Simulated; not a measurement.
# Mo2InO8Cs, a composed functional: a self-consistent calculation at fixed positions

Program: an electronic-structure code (development build), plane waves with its own PAW datasets. The cell is a known structure type with other elements put in, at an estimated volume. It was generated, and needn't be a real material.

## Input

Lengths are in Å, energies in eV and positions fractional. Keys for the starting density, mixing and convergence are left out.

```yaml
crystal:
  lattice:
    - [5.82739704, 0.0, 0.0]
    - [-2.91369852, 5.04667469, 0.0]
    - [0.0, 0.0, 7.63662583]
  atoms:
    - { symbol: Mo, position: [0.3333, 0.6667, 0.24013] }
    - { symbol: Mo, position: [0.6667, 0.3333, 0.75987] }
    - { symbol: In, position: [0.0, 0.0, 0.0] }
    - { symbol: O, position: [0.3333, 0.6667, 0.4935] }
    - { symbol: O, position: [0.6667, 0.3333, 0.5065] }
    - { symbol: Cs, position: [0.0, 0.0, 0.5] }
    - { symbol: O, position: [0.151, 0.302, 0.1738] }
    - { symbol: O, position: [0.698, 0.849, 0.1738] }
    - { symbol: O, position: [0.151, 0.849, 0.1738] }
    - { symbol: O, position: [0.302, 0.151, 0.8262] }
    - { symbol: O, position: [0.849, 0.698, 0.8262] }
    - { symbol: O, position: [0.849, 0.151, 0.8262] }
kpoints:
  mp_grid: { grid: [4, 4, 3], shift: [0.0, 0.0, 0.5] }
magnetization:
  spin_polarized: false
scf:
  occupations: { method: fermi_dirac }
  lower_state_search: "off"
hamiltonian:
  pseudopotentials: { kind: paw }
  xc: { exchange: { b88: 0.14, rpbe: 0.86 }, correlation: lyp }
basis:
  ecutwfc: 420
```

## Result

- Free energy: -25766.7938 eV per cell, -2147.2328 eV per atom (its zero depends on the PAW datasets)
- Energy extrapolated to zero smearing: -25766.7938 eV per cell
- Valence electrons: 98
- k-points at the start of the run: 17
- Spin: not polarised

Electrons near each atom are the smooth valence density's integral over a sphere (radii in Å: Mo 1.40, In 1.40, O 0.95, Cs 1.40). The spheres may overlap, only waves up to 11 Å⁻¹ are summed, and the values aren't ionic charges.

| Atom | Electrons |
|---|---|
| Mo 1 | 13.03 |
| Mo 2 | 13.03 |
| In 3 | 12.16 |
| O 4 | 5.49 |
| O 5 | 5.49 |
| Cs 6 | 6.75 |
| O 7 | 5.69 |
| O 8 | 5.69 |
| O 9 | 5.69 |
| O 10 | 5.69 |
| O 11 | 5.69 |
| O 12 | 5.69 |

Long-wave Fourier components of the smooth valence density, as its integral over the cell times exp(-iG·r), in electrons:

| h k l | d, Å | Re | Im |
|---|---|---|---|
| 0 0 1 | 7.637 | 10.0 | 0.00 |
| 0 1 0 | 5.047 | 9.20 | 0.00 |
| 1 0 0 | 5.047 | 9.20 | 0.00 |
| 1 -1 0 | 5.047 | 9.19 | 0.00 |
| 0 1 1 | 4.210 | 36.5 | 0.00 |
| 0 1 -1 | 4.210 | -10.4 | 0.00 |
| 1 0 1 | 4.210 | -10.4 | 0.00 |
| 1 0 -1 | 4.210 | 36.5 | 0.00 |
| 1 -1 1 | 4.210 | 36.5 | 0.00 |
| 1 -1 -1 | 4.210 | -10.4 | 0.00 |
| 0 0 2 | 3.818 | -12.2 | 0.00 |
| 0 1 2 | 3.045 | 15.3 | 0.00 |
| 0 1 -2 | 3.045 | 3.34 | 0.00 |
| 1 0 2 | 3.045 | 3.34 | 0.00 |

This state isn't known to be the ground state.
